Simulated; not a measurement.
# Cu4Si2Hf3, a composed functional: a self-consistent calculation at fixed positions

Program: an electronic-structure code (development build), plane waves with its own PAW datasets. The cell is a known structure type with other elements put in, then strained and with its atoms displaced. It was generated, and needn't be a real material.

## Input

Lengths are in Å, energies in eV and positions fractional. Keys for the starting density, mixing and convergence are left out.

```yaml
crystal:
  lattice:
    - [3.155167, 5.480072, -0.008193]
    - [-3.164154, 5.485261, -0.004083]
    - [-0.002567, -0.004427, 3.942154]
  atoms:
    - { symbol: Cu, position: [0.968288, 0.986951, 0.510105] }
    - { symbol: Cu, position: [0.271533, 0.76146, 0.021981] }
    - { symbol: Cu, position: [0.780312, 0.006502, 0.011883] }
    - { symbol: Cu, position: [0.026177, 0.204438, 0.039211] }
    - { symbol: Si, position: [0.344041, 0.341422, 0.013692] }
    - { symbol: Si, position: [0.657667, 0.673482, 0.990111] }
    - { symbol: Hf, position: [0.612117, 0.409889, 0.473126] }
    - { symbol: Hf, position: [0.451471, 0.969534, 0.48124] }
    - { symbol: Hf, position: [0.933088, 0.564158, 0.505736] }
kpoints:
  mp_grid: { grid: [4, 4, 5], shift: [0.0, 0.0, 0.5] }
magnetization:
  spin_polarized: false
scf:
  occupations: { method: fermi_dirac, width: 0.0184 }
  lower_state_search: "off"
hamiltonian:
  pseudopotentials: { kind: paw }
  xc: { exchange: r2scan, correlation: pbe }
basis:
  ecutwfc: 500
```

## Result

- Free energy: -74994.9419 eV per cell, -8332.7713 eV per atom (its zero depends on the PAW datasets)
- Energy extrapolated to zero smearing: -74994.9395 eV per cell
- Valence electrons: 162
- k-points at the start of the run: 42
- Spin: not polarised

Electrons near each atom are the smooth valence density's integral over a sphere (radii in Å: Cu 1.40, Si 1.40, Hf 1.40). The spheres may overlap, only waves up to 11 Å⁻¹ are summed, and the values aren't ionic charges.

| Atom | Electrons |
|---|---|
| Cu 1 | 18.98 |
| Cu 2 | 18.93 |
| Cu 3 | 18.96 |
| Cu 4 | 18.85 |
| Si 5 | 3.55 |
| Si 6 | 4.22 |
| Hf 7 | 24.16 |
| Hf 8 | 24.05 |
| Hf 9 | 24.25 |

Long-wave Fourier components of the smooth valence density, as its integral over the cell times exp(-iG·r), in electrons:

| h k l | d, Å | Re | Im |
|---|---|---|---|
| 1 1 0 | 5.483 | 17.3 | -13.3 |
| 0 1 0 | 5.479 | 20.4 | 2.58 |
| 1 0 0 | 5.471 | 13.9 | 17.6 |
| 0 0 1 | 3.942 | -24.7 | -11.5 |
| 1 1 -1 | 3.204 | 25.0 | 7.95 |
| 1 0 -1 | 3.202 | 14.1 | -21.4 |
| 0 1 1 | 3.200 | 14.7 | -3.30 |
| 0 1 -1 | 3.200 | 21.3 | -0.42 |
| 1 1 1 | 3.197 | 15.9 | 0.71 |
| 1 0 1 | 3.195 | 12.4 | -16.6 |
| 1 2 0 | 3.166 | -2.53 | 2.26 |
| 2 1 0 | 3.162 | -19.1 | 2.45 |
| 1 -1 0 | 3.160 | -13.4 | -1.31 |
| 2 2 0 | 2.741 | 38.3 | 14.7 |

This state isn't known to be the ground state.
